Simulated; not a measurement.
# Li8Cl7S, r2SCAN: a self-consistent calculation at fixed positions

Program: an electronic-structure code (development build), plane waves with its own PAW datasets. The cell is a crystal's, with a point defect. It was generated, and needn't be a real material.

## Input

Lengths are in Å, energies in eV and positions fractional. Keys for the starting density, mixing and convergence are left out.

```yaml
crystal:
  lattice:
    - [0.0, 5.21338164, 5.21338164]
    - [5.21338164, 0.0, 5.21338164]
    - [5.21338164, 5.21338164, 0.0]
  atoms:
    - { symbol: Li, position: [0.0, 0.0, 0.0] }
    - { symbol: Li, position: [0.011024144, 0.011024144, 0.488975856] }
    - { symbol: Li, position: [0.011024144, 0.488975856, 0.011024144] }
    - { symbol: Li, position: [0.011024144, 0.488975856, 0.488975856] }
    - { symbol: Li, position: [0.488975856, 0.011024144, 0.011024144] }
    - { symbol: Li, position: [0.488975856, 0.011024144, 0.488975856] }
    - { symbol: Li, position: [0.488975856, 0.488975856, 0.011024144] }
    - { symbol: Li, position: [0.5, 0.5, 0.5] }
    - { symbol: Cl, position: [0.25, 0.25, 0.25] }
    - { symbol: Cl, position: [0.25, 0.25, 0.75] }
    - { symbol: Cl, position: [0.25, 0.75, 0.25] }
    - { symbol: Cl, position: [0.25, 0.75, 0.75] }
    - { symbol: Cl, position: [0.75, 0.25, 0.25] }
    - { symbol: Cl, position: [0.75, 0.25, 0.75] }
    - { symbol: Cl, position: [0.75, 0.75, 0.25] }
    - { symbol: S, position: [0.75, 0.75, 0.75], spin: 1.0 }
kpoints:
  mp_grid: { grid: [3, 3, 3], shift: [0.0, 0.0, 0.0] }
magnetization:
  spin_polarized: true
scf:
  occupations: { method: gaussian, width: 0.0687 }
hamiltonian:
  pseudopotentials: { kind: paw }
  xc: r2scan
basis:
  ecutwfc: 500
```

## Result

- Free energy: -10160.9593 eV per cell, -635.0600 eV per atom (its zero depends on the PAW datasets)
- Energy extrapolated to zero smearing: -10160.9592 eV per cell
- Valence electrons: 79
- k-points at the start of the run: 14 (the crystal's symmetry wasn't imposed)
- Spin: collinear
- Total spin moment of the cell: about 1.0 μB

Electrons near each atom are the smooth valence density's integral over a sphere (radii in Å: Li 1.40, Cl 1.28, S 1.32). The spheres may overlap, only waves up to 11 Å⁻¹ are summed, and the values aren't ionic charges. The spin moments are the program's own, from other spheres that don't overlap.

| Atom | Electrons | Spin moment, μB |
|---|---|---|
| Li 1 | 2.57 | 0.00 |
| Li 2 | 2.60 | 0.00 |
| Li 3 | 2.60 | 0.00 |
| Li 4 | 2.58 | 0.01 |
| Li 5 | 2.58 | 0.01 |
| Li 6 | 2.60 | 0.00 |
| Li 7 | 2.60 | 0.00 |
| Li 8 | 2.57 | 0.00 |
| Cl 9 | 6.30 | 0.00 |
| Cl 10 | 6.26 | 0.02 |
| Cl 11 | 6.26 | 0.02 |
| Cl 12 | 6.27 | 0.00 |
| Cl 13 | 6.27 | 0.00 |
| Cl 14 | 6.26 | 0.02 |
| Cl 15 | 6.26 | 0.02 |
| S 16 | 5.10 | 0.64 |

Long-wave Fourier components of the smooth valence density, as its integral over the cell times exp(-iG·r), in electrons:

| h k l | d, Å | Re | Im |
|---|---|---|---|
| 0 0 1 | 6.020 | 0.00 | -1.93 |
| 0 1 0 | 6.020 | 0.00 | -1.93 |
| 1 0 0 | 6.020 | 0.00 | -1.93 |
| 1 1 1 | 6.020 | 0.00 | 1.93 |
| 0 1 1 | 5.213 | 0.80 | 0.00 |
| 1 0 1 | 5.213 | 1.07 | 0.00 |
| 1 1 0 | 5.213 | 1.07 | 0.00 |
| 0 1 -1 | 3.686 | -1.04 | 0.00 |
| 1 0 -1 | 3.686 | -0.88 | 0.00 |
| 1 1 2 | 3.686 | -0.88 | 0.00 |
| 1 2 1 | 3.686 | -0.88 | 0.00 |
| 1 -1 0 | 3.686 | -0.88 | 0.00 |
| 2 1 1 | 3.686 | -1.04 | 0.00 |
| 0 1 2 | 3.144 | 0.00 | 0.49 |

This state isn't known to be the ground state.
